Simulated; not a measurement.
# Cr2N, PBE with spin-orbit coupling: a self-consistent calculation at fixed positions

Program: an electronic-structure code (development build), plane waves with its own PAW datasets. The cell is a crystal's, with a point defect. It was generated, and needn't be a real material.

## Input

Lengths are in Å, energies in eV and positions fractional. Keys for the starting density, mixing and convergence are left out.

```yaml
crystal:
  lattice:
    - [-1.998316, 4.201103, 2.130344]
    - [2.157107, 0.05007, 2.188993]
    - [2.133833, 2.131638, 0.073344]
  atoms:
    - { symbol: Cr, position: [0.969968, 0.017739, 0.974139], spin: 3, spin_axis: [-0.9997, 0.01629, -0.01805] }
    - { symbol: Cr, position: [0.51655, 0.515277, 0.913909], spin: 3, spin_axis: [-0.9997, 0.01629, -0.01805] }
    - { symbol: "N", position: [0.270735, 0.697174, 0.477585] }
kpoints:
  mp_grid: { grid: [4, 7, 7], shift: [0.0, 0.5, 0.0] }
magnetization:
  noncollinear: true
  spin_orbit: true
scf:
  occupations: { method: fermi_dirac }
hamiltonian:
  pseudopotentials: { kind: paw_fr }
  xc: pbe
basis:
  ecutwfc: 420
```

## Result

- Free energy: -7139.2371 eV per cell, -2379.7457 eV per atom (its zero depends on the PAW datasets)
- Energy extrapolated to zero smearing: -7139.2012 eV per cell
- Valence electrons: 33
- k-points at the start of the run: 196
- Spin: spinor wavefunctions
- Total spin moment of the cell: about (-0.4, -0.8, 0.2) μB

Electrons near each atom are the smooth valence density's integral over a sphere (radii in Å: Cr 1.40, N 1.02). The spheres may overlap, only waves up to 11 Å⁻¹ are summed, and the values aren't ionic charges. The spin moments are the program's own, under a smooth weight round each atom that overlaps its neighbours', so an atom can show some of a neighbour's spin and they needn't add up to the total.

| Atom | Electrons | Spin moment (x, y, z), μB |
|---|---|---|
| Cr 1 | 13.18 | -1.18, -2.31, 0.53 |
| Cr 2 | 13.49 | 0.83, 1.65, -0.37 |
| N 3 | 4.83 | 0.02, 0.03, -0.01 |

Long-wave Fourier components of the smooth valence density, as its integral over the cell times exp(-iG·r), in electrons:

| h k l | d, Å | Re | Im |
|---|---|---|---|
| 1 0 0 | 4.795 | -0.72 | -0.76 |
| 0 1 1 | 2.597 | 2.18 | -5.87 |
| 0 1 0 | 2.582 | -0.97 | 2.65 |
| 1 0 1 | 2.533 | 0.27 | 2.23 |
| 1 1 1 | 2.521 | 13.1 | 3.73 |
| 1 -1 0 | 2.442 | 13.2 | 3.58 |
| 0 0 1 | 2.408 | 11.9 | 5.00 |
| 2 0 0 | 2.398 | 12.3 | 2.03 |
| 1 1 0 | 2.135 | 16.2 | -0.39 |
| 1 -1 -1 | 2.103 | 14.7 | -3.92 |
| 2 0 1 | 2.103 | 14.7 | 5.59 |
| 2 1 1 | 1.986 | -0.78 | 3.10 |
| 2 -1 0 | 1.916 | 0.41 | 5.13 |
| 1 0 -1 | 1.903 | 1.76 | 5.63 |

This state isn't known to be the ground state.
